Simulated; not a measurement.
# Nb2P2S2BaEr2CoO5, r2SCAN: a self-consistent calculation at fixed positions

Program: an electronic-structure code (development build), plane waves with its own PAW datasets. The cell is a stack of two films. It was generated, and needn't be a real material.

## Input

Lengths are in Å, energies in eV and positions fractional. Keys for the starting density, mixing and convergence are left out.

```yaml
crystal:
  lattice:
    - [3.582275, 0.00289, -0.004896]
    - [1.796291, 6.411302, 0.003995]
    - [-0.014525, 0.010719, 10.660647]
  atoms:
    - { symbol: Nb, position: [0.916794, 0.004434, 0.244298] }
    - { symbol: Nb, position: [0.139778, 0.570665, 0.142723] }
    - { symbol: P, position: [0.484605, 0.862876, 0.094923] }
    - { symbol: P, position: [0.555393, 0.723318, 0.302948] }
    - { symbol: S, position: [0.76552, 0.294158, 0.087745] }
    - { symbol: S, position: [0.269927, 0.290794, 0.314753] }
    - { symbol: Ba, position: [0.819516, 0.561524, 0.549497] }
    - { symbol: Er, position: [0.884599, 0.444372, 0.905411] }
    - { symbol: Er, position: [0.557246, 0.094398, 0.692493] }
    - { symbol: Co, position: [0.209193, 0.772414, 0.800619] }
    - { symbol: O, position: [0.711602, 0.768229, 0.797756] }
    - { symbol: O, position: [0.135999, 0.909442, 0.597267] }
    - { symbol: O, position: [0.03908, 0.111461, 0.842004] }
    - { symbol: O, position: [0.479723, 0.214482, 0.49133] }
    - { symbol: O, position: [0.381631, 0.429791, 0.755287] }
kpoints:
  mp_grid: { grid: [5, 3, 2], shift: [0.0, 0.5, 0.0] }
magnetization:
  spin_polarized: false
scf:
  occupations: { method: fermi_dirac }
  lower_state_search: standard
hamiltonian:
  pseudopotentials: { kind: paw }
  xc: r2scan
basis:
  ecutwfc: 500
```

## Result

- Free energy: -50598.3051 eV per cell, -3373.2203 eV per atom (its zero depends on the PAW datasets)
- Energy extrapolated to zero smearing: -50597.8590 eV per cell
- Valence electrons: 149
- k-points at the start of the run: 16
- Spin: not polarised

Electrons near each atom are the smooth valence density's integral over a sphere (radii in Å: Nb 1.40, P 1.39, S 1.32, Ba 1.40, Er 1.40, Co 1.39, O 0.95). The spheres may overlap, only waves up to 11 Å⁻¹ are summed, and the values aren't ionic charges.

| Atom | Electrons |
|---|---|
| Nb 1 | 11.30 |
| Nb 2 | 11.41 |
| P 3 | 4.66 |
| P 4 | 4.75 |
| S 5 | 5.66 |
| S 6 | 5.37 |
| Ba 7 | 7.37 |
| Er 8 | 20.28 |
| Er 9 | 20.01 |
| Co 10 | 17.24 |
| O 11 | 5.82 |
| O 12 | 5.56 |
| O 13 | 5.62 |
| O 14 | 5.53 |
| O 15 | 5.65 |

Long-wave Fourier components of the smooth valence density, as its integral over the cell times exp(-iG·r), in electrons:

| h k l | d, Å | Re | Im |
|---|---|---|---|
| 0 0 1 | 10.661 | 14.0 | 32.7 |
| 0 1 0 | 6.410 | -0.61 | -0.50 |
| 0 1 1 | 5.498 | -22.1 | 9.58 |
| 0 1 -1 | 5.488 | -18.4 | 0.38 |
| 0 0 2 | 5.330 | -33.7 | 1.35 |
| 0 1 2 | 4.102 | -23.7 | -25.9 |
| 0 1 -2 | 4.094 | -21.5 | 4.49 |
| 0 0 3 | 3.554 | -19.5 | 2.22 |
| 1 1 0 | 3.451 | -0.39 | 7.63 |
| 1 0 0 | 3.449 | 7.87 | 1.46 |
| 1 1 -1 | 3.286 | 1.53 | -13.9 |
| 1 0 -1 | 3.284 | 20.2 | 12.1 |
| 1 1 1 | 3.282 | 5.95 | -17.0 |
| 1 0 1 | 3.278 | 21.5 | -5.54 |

This state isn't known to be the ground state.
